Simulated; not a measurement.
# SYb2, r2SCAN: a self-consistent calculation at fixed positions

Program: an electronic-structure code (development build), plane waves with its own PAW datasets. The cell is a known structure type with other elements put in, at an estimated volume. It was generated, and needn't be a real material.

## Input

Lengths are in Å, energies in eV and positions fractional. Keys for the starting density, mixing and convergence are left out.

```yaml
crystal:
  lattice:
    - [0.0, 3.321075, 3.321075]
    - [3.321075, 0.0, 3.321075]
    - [3.321075, 3.321075, 0.0]
  atoms:
    - { symbol: S, position: [0.0, 0.0, 0.0] }
    - { symbol: Yb, position: [0.25, 0.25, 0.25] }
    - { symbol: Yb, position: [0.75, 0.75, 0.75] }
kpoints:
  mp_grid: { grid: [5, 5, 5], shift: [0.0, 0.0, 0.0] }
magnetization:
  spin_polarized: false
scf:
  occupations: { method: fermi_dirac }
  lower_state_search: standard
hamiltonian:
  pseudopotentials: { kind: paw }
  xc: r2scan
basis:
  ecutwfc: 500
```

## Result

- Free energy: -28520.7989 eV per cell, -9506.9330 eV per atom (its zero depends on the PAW datasets)
- Energy extrapolated to zero smearing: -28520.7516 eV per cell
- Valence electrons: 54
- k-points at the start of the run: 10
- Spin: not polarised

Electrons near each atom are the smooth valence density's integral over a sphere (radii in Å: S 1.32, Yb 1.40). The spheres may overlap, only waves up to 11 Å⁻¹ are summed, and the values aren't ionic charges.

| Atom | Electrons |
|---|---|
| S 1 | 5.45 |
| Yb 2 | 22.13 |
| Yb 3 | 22.13 |

Long-wave Fourier components of the smooth valence density, as its integral over the cell times exp(-iG·r), in electrons:

| h k l | d, Å | Re | Im |
|---|---|---|---|
| 1 1 1 | 3.835 | 3.53 | 0.00 |
| 0 1 0 | 3.835 | 3.53 | 0.00 |
| 1 0 0 | 3.835 | 3.53 | 0.00 |
| 0 0 1 | 3.835 | 3.53 | 0.00 |
| 0 1 1 | 3.321 | -31.6 | 0.00 |
| 1 0 1 | 3.321 | -31.6 | 0.00 |
| 1 1 0 | 3.321 | -31.6 | 0.00 |
| 1 1 2 | 2.348 | 29.4 | 0.00 |
| 1 2 1 | 2.348 | 29.4 | 0.00 |
| 1 -1 0 | 2.348 | 29.4 | 0.00 |
| 2 1 1 | 2.348 | 29.4 | 0.00 |
| 0 1 -1 | 2.348 | 29.4 | 0.00 |
| 1 0 -1 | 2.348 | 29.4 | 0.00 |
| 0 2 1 | 2.003 | 0.72 | 0.00 |

This state isn't known to be the ground state.
